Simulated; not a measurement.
# CH4, BLYP: a self-consistent calculation at fixed positions

Program: an electronic-structure code (development build), plane waves with its own PAW datasets. The system is an isolated atom, molecule or cluster in a periodic box.

## Input

Lengths are in Å, energies in eV and positions fractional. Keys for the starting density, mixing and convergence are left out.

```yaml
crystal:
  lattice:
    - [8.472144, 0.0, 0.0]
    - [0.0, 8.834572, 0.0]
    - [0.0, 0.0, 8.816018]
  atoms:
    - { symbol: C, position: [0.484412615, 0.516392511, 0.500121026] }
    - { symbol: H, position: [0.538731006, 0.401477002, 0.504547674] }
    - { symbol: H, position: [0.58134833, 0.598522998, 0.499970882] }
    - { symbol: H, position: [0.422680114, 0.520730052, 0.402321952] }
    - { symbol: H, position: [0.41865167, 0.531105014, 0.597678048] }
kpoints:
  mp_grid: { grid: [1, 1, 1], shift: [0.0, 0.0, 0.0] }
magnetization:
  spin_polarized: false
scf:
  occupations: { method: fermi_dirac }
  lower_state_search: "off"
hamiltonian:
  pseudopotentials: { kind: paw }
  xc: blyp
basis:
  ecutwfc: 420
```

## Result

- Free energy: -316.5246 eV per cell, -63.3049 eV per atom (its zero depends on the PAW datasets)
- Energy extrapolated to zero smearing: -316.5246 eV per cell
- Valence electrons: 8
- k-points at the start of the run: 1
- Spin: not polarised

Electrons near each atom are the smooth valence density's integral over a sphere (radii in Å: C 1.06, H 0.66). The spheres may overlap, only waves up to 11 Å⁻¹ are summed, and the values aren't ionic charges.

| Atom | Electrons |
|---|---|
| C 1 | 4.71 |
| H 2 | 0.85 |
| H 3 | 0.87 |
| H 4 | 0.98 |
| H 5 | 0.95 |

Long-wave Fourier components of the smooth valence density, as its integral over the cell times exp(-iG·r), in electrons:

| h k l | d, Å | Re | Im |
|---|---|---|---|
| 0 1 0 | 8.835 | -7.17 | 0.69 |
| 0 0 1 | 8.816 | -7.23 | 0.03 |
| 1 0 0 | 8.472 | -7.14 | -0.58 |
| 0 1 1 | 6.240 | 6.46 | -0.63 |
| 0 1 -1 | 6.240 | 6.49 | -0.59 |
| 1 1 0 | 6.115 | 6.46 | 0.07 |
| 1 -1 0 | 6.115 | 6.36 | 1.21 |
| 1 0 1 | 6.109 | 6.48 | 0.39 |
| 1 0 -1 | 6.109 | 6.47 | 0.43 |
| 1 1 1 | 5.024 | -5.83 | 0.05 |
| 1 1 -1 | 5.024 | -5.84 | -0.01 |
| 1 -1 1 | 5.024 | -5.80 | -0.98 |
| 1 -1 -1 | 5.024 | -5.77 | -0.97 |
| 0 2 0 | 4.417 | 5.19 | -1.15 |

This state isn't known to be the ground state.
